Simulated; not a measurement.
# Cl8Ga2Sc3Na, a composed functional: a self-consistent calculation at fixed positions

Program: an electronic-structure code (development build), plane waves with its own PAW datasets. The cell is a known structure type with other elements put in, at an estimated volume, with no exact symmetry. It was generated, and needn't be a real material.

## Input

Lengths are in Å, energies in eV and positions fractional. Keys for the starting density, mixing and convergence are left out.

```yaml
crystal:
  lattice:
    - [7.89164477, -0.1158337, -0.04046596]
    - [-4.04613738, 6.98979949, -0.14087999]
    - [-0.03261381, -0.14993932, 6.38265979]
  atoms:
    - { symbol: Cl, position: [0.333925, 0.639104, 0.783072] }
    - { symbol: Cl, position: [0.695944, 0.305588, 0.219981] }
    - { symbol: Cl, position: [0.664837, 0.823963, 0.256073] }
    - { symbol: Cl, position: [0.164146, 0.85476, 0.224913] }
    - { symbol: Cl, position: [0.218519, 0.369777, 0.229372] }
    - { symbol: Cl, position: [0.83196, 0.615214, 0.760422] }
    - { symbol: Cl, position: [0.800951, 0.174562, 0.733411] }
    - { symbol: Cl, position: [0.362627, 0.187947, 0.788201] }
    - { symbol: Ga, position: [0.334408, 0.692501, 0.411918] }
    - { symbol: Ga, position: [0.67112, 0.386936, 0.585328] }
    - { symbol: Sc, position: [0.487912, 0.993836, 0.967593] }
    - { symbol: Sc, position: [0.012897, 0.512534, 0.972941] }
    - { symbol: Sc, position: [0.469322, 0.459086, 0.0434] }
    - { symbol: Na, position: [0.033443, 0.013915, 0.46638] }
kpoints:
  mp_grid: { grid: [3, 3, 3], shift: [0.5, 0.0, 0.0] }
magnetization:
  spin_polarized: false
scf:
  occupations: { method: fermi_dirac }
  lower_state_search: "off"
hamiltonian:
  pseudopotentials: { kind: paw }
  xc: { exchange: r2scan, correlation: pbe }
basis:
  ecutwfc: 500
```

## Result

- Free energy: -24173.2753 eV per cell, -1726.6625 eV per atom (its zero depends on the PAW datasets)
- Energy extrapolated to zero smearing: -24173.0991 eV per cell
- Valence electrons: 124
- k-points at the start of the run: 14
- Spin: not polarised

Electrons near each atom are the smooth valence density's integral over a sphere (radii in Å: Cl 1.28, Ga 1.40, Sc 1.40, Na 1.40). The spheres may overlap, only waves up to 11 Å⁻¹ are summed, and the values aren't ionic charges.

| Atom | Electrons |
|---|---|
| Cl 1 | 6.36 |
| Cl 2 | 6.32 |
| Cl 3 | 6.27 |
| Cl 4 | 6.29 |
| Cl 5 | 6.45 |
| Cl 6 | 6.59 |
| Cl 7 | 6.28 |
| Cl 8 | 6.36 |
| Ga 9 | 11.90 |
| Ga 10 | 12.55 |
| Sc 11 | 9.44 |
| Sc 12 | 9.54 |
| Sc 13 | 9.79 |
| Na 14 | 8.20 |

Long-wave Fourier components of the smooth valence density, as its integral over the cell times exp(-iG·r), in electrons:

| h k l | d, Å | Re | Im |
|---|---|---|---|
| 1 -1 0 | 6.943 | -13.9 | -5.15 |
| 0 1 0 | 6.924 | -17.4 | -0.98 |
| 1 0 0 | 6.769 | -16.0 | -3.94 |
| 0 0 1 | 6.377 | 4.45 | -1.24 |
| 0 1 -1 | 4.804 | -16.4 | 0.92 |
| 1 -1 1 | 4.729 | 3.09 | -6.40 |
| 1 0 -1 | 4.719 | 4.91 | -3.97 |
| 1 -1 -1 | 4.665 | -19.1 | 6.84 |
| 0 1 1 | 4.585 | 4.40 | -7.93 |
| 1 0 1 | 4.568 | -18.3 | -4.69 |
| 1 -2 0 | 4.036 | 18.5 | 7.54 |
| 2 -1 0 | 3.944 | 18.4 | -5.64 |
| 1 1 0 | 3.934 | 19.7 | -0.60 |
| 2 -2 0 | 3.472 | 2.08 | -4.83 |

This state isn't known to be the ground state.
